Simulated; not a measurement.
# F10CrHgP2N2, a composed functional: a self-consistent calculation at fixed positions

Program: an electronic-structure code (development build), plane waves with its own PAW datasets. The cell is a stack of two films. It was generated, and needn't be a real material.

## Input

Lengths are in Å, energies in eV and positions fractional. Keys for the starting density, mixing and convergence are left out.

```yaml
crystal:
  lattice:
    - [5.114156, 0.028335, -0.04179]
    - [0.028953, 5.144392, -0.010919]
    - [-0.074855, -0.019141, 9.0203]
  atoms:
    - { symbol: F, position: [0.242286, 0.05407, 0.254218] }
    - { symbol: F, position: [0.746291, 0.892722, 0.366156] }
    - { symbol: F, position: [0.730793, 0.165699, 0.094997] }
    - { symbol: F, position: [0.847585, 0.338455, 0.371291] }
    - { symbol: F, position: [0.39259, 0.484967, 0.239268] }
    - { symbol: F, position: [0.927627, 0.630266, 0.068347] }
    - { symbol: Cr, position: [0.563505, 0.162651, 0.294638] }
    - { symbol: Hg, position: [0.057613, 0.697236, 0.32381] }
    - { symbol: F, position: [0.465337, 0.335539, 0.93089] }
    - { symbol: F, position: [0.442277, 0.874999, 0.531668] }
    - { symbol: F, position: [0.072444, 0.386617, 0.79333] }
    - { symbol: F, position: [0.758637, 0.864493, 0.6526] }
    - { symbol: P, position: [0.344355, 0.434979, 0.794674] }
    - { symbol: P, position: [0.470849, 0.893854, 0.669766] }
    - { symbol: "N", position: [0.496582, 0.236464, 0.684644] }
    - { symbol: "N", position: [0.363656, 0.714461, 0.777277] }
kpoints:
  mp_grid: { grid: [4, 4, 2], shift: [0.5, 0.0, 0.0] }
magnetization:
  spin_polarized: true
scf:
  occupations: { method: cold, width: 0.1085 }
hamiltonian:
  pseudopotentials: { kind: paw }
  xc:
    exchange: { pbe: { weight: 1.0, kappa: 1.153, mu: 0.2336 } }
    correlation: lda
basis:
  ecutwfc: 420
```

## Result

- Free energy: -27881.8811 eV per cell, -1742.6176 eV per atom (its zero depends on the PAW datasets)
- Energy extrapolated to zero smearing: -27881.8816 eV per cell
- Valence electrons: 124
- k-points at the start of the run: 16
- Spin: collinear
- Total spin moment of the cell: about -2.0 μB

Electrons near each atom are the smooth valence density's integral over a sphere (radii in Å: F 0.96, Cr 1.40, Hg 1.40, P 1.39, N 1.02). The spheres may overlap, only waves up to 11 Å⁻¹ are summed, and the values aren't ionic charges. The spin moments are the program's own, from other spheres that don't overlap.

| Atom | Electrons | Spin moment, μB |
|---|---|---|
| F 1 | 6.77 | -0.02 |
| F 2 | 6.89 | -0.03 |
| F 3 | 6.58 | 0.13 |
| F 4 | 6.76 | -0.02 |
| F 5 | 6.72 | -0.02 |
| F 6 | 6.53 | 0.34 |
| Cr 7 | 14.47 | -1.98 |
| Hg 8 | 18.67 | 0.00 |
| F 9 | 6.94 | 0.01 |
| F 10 | 7.19 | 0.00 |
| F 11 | 6.97 | 0.00 |
| F 12 | 6.96 | 0.00 |
| P 13 | 11.18 | 0.00 |
| P 14 | 11.86 | 0.00 |
| N 15 | 5.20 | 0.08 |
| N 16 | 5.78 | 0.01 |

Long-wave Fourier components of the smooth valence density, as its integral over the cell times exp(-iG·r), in electrons:

| h k l | d, Å | Re | Im |
|---|---|---|---|
| 0 0 1 | 9.019 | -13.4 | -26.3 |
| 0 1 0 | 5.144 | 0.29 | 0.82 |
| 1 0 0 | 5.113 | -9.68 | 2.68 |
| 0 0 2 | 4.510 | -34.6 | 16.8 |
| 1 0 -1 | 4.480 | -4.83 | 8.76 |
| 0 1 -1 | 4.476 | -15.3 | -10.1 |
| 0 1 1 | 4.461 | -14.8 | -19.3 |
| 1 0 1 | 4.417 | 8.14 | -15.0 |
| 1 1 0 | 3.647 | -9.14 | 33.0 |
| 1 -1 0 | 3.607 | -21.3 | -8.77 |
| 1 0 -2 | 3.410 | -5.53 | 4.74 |
| 1 1 -1 | 3.398 | -10.3 | 10.7 |
| 0 1 -2 | 3.398 | -0.41 | 14.4 |
| 0 1 2 | 3.384 | 4.86 | -6.32 |

This state isn't known to be the ground state.
